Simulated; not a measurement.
# Br3PbCs, r2SCAN with spin-orbit coupling: a self-consistent calculation at fixed positions

Program: an electronic-structure code (development build), plane waves with its own PAW datasets. The cell is strained, with displaced atoms. It was generated, and needn't be a real material.

## Input

Lengths are in Å, energies in eV and positions fractional. Keys for the starting density, mixing and convergence are left out.

```yaml
crystal:
  lattice:
    - [6.125929, 0.024638, -0.099182]
    - [0.024638, 5.85856, 0.022954]
    - [-0.099182, 0.022954, 6.023707]
  atoms:
    - { symbol: Br, position: [0.998828, 0.494355, 0.488628] }
    - { symbol: Br, position: [0.523713, 0.992157, 0.503105] }
    - { symbol: Br, position: [0.493993, 0.508059, 0.997457] }
    - { symbol: Pb, position: [0.502572, 0.498687, 0.496329] }
    - { symbol: Cs, position: [0.983462, 0.978006, 0.008495] }
kpoints:
  mp_grid: { grid: [3, 3, 3], shift: [0.0, 0.5, 0.0] }
magnetization:
  noncollinear: true
  spin_orbit: true
scf:
  occupations: { method: fermi_dirac }
hamiltonian:
  pseudopotentials: { kind: paw_fr }
  xc: r2scan
basis:
  ecutwfc: 500
```

## Result

- Free energy: -25935.9679 eV per cell, -5187.1936 eV per atom (its zero depends on the PAW datasets)
- Energy extrapolated to zero smearing: -25935.9679 eV per cell
- Valence electrons: 44
- k-points at the start of the run: 14
- Spin: spinor wavefunctions, with every site's spin moment under 0.01 μB

Electrons near each atom are the smooth valence density's integral over a sphere (radii in Å: Br 1.40, Pb 1.40, Cs 1.40). The spheres may overlap, only waves up to 11 Å⁻¹ are summed, and the values aren't ionic charges.

| Atom | Electrons |
|---|---|
| Br 1 | 6.06 |
| Br 2 | 6.10 |
| Br 3 | 6.07 |
| Pb 4 | 11.82 |
| Cs 5 | 6.66 |

Long-wave Fourier components of the smooth valence density, as its integral over the cell times exp(-iG·r), in electrons:

| h k l | d, Å | Re | Im |
|---|---|---|---|
| 1 0 0 | 6.123 | -10.7 | 1.55 |
| 0 0 1 | 6.021 | -10.7 | -0.82 |
| 0 1 0 | 5.858 | -10.7 | 1.16 |
| 1 0 -1 | 4.365 | 10.1 | 0.01 |
| 1 1 0 | 4.251 | 9.94 | 1.33 |
| 1 0 1 | 4.225 | 9.98 | -1.06 |
| 0 1 1 | 4.216 | 9.96 | 1.23 |
| 1 -1 0 | 4.215 | 10.1 | 1.03 |
| 0 1 -1 | 4.182 | 9.89 | 0.61 |
| 1 1 -1 | 3.501 | 6.29 | 0.89 |
| 1 -1 -1 | 3.500 | 6.39 | -0.28 |
| 1 1 1 | 3.445 | 6.11 | 0.58 |
| 1 -1 1 | 3.408 | 5.94 | -0.56 |
| 2 0 0 | 3.062 | 19.5 | -0.20 |

This state isn't known to be the ground state.
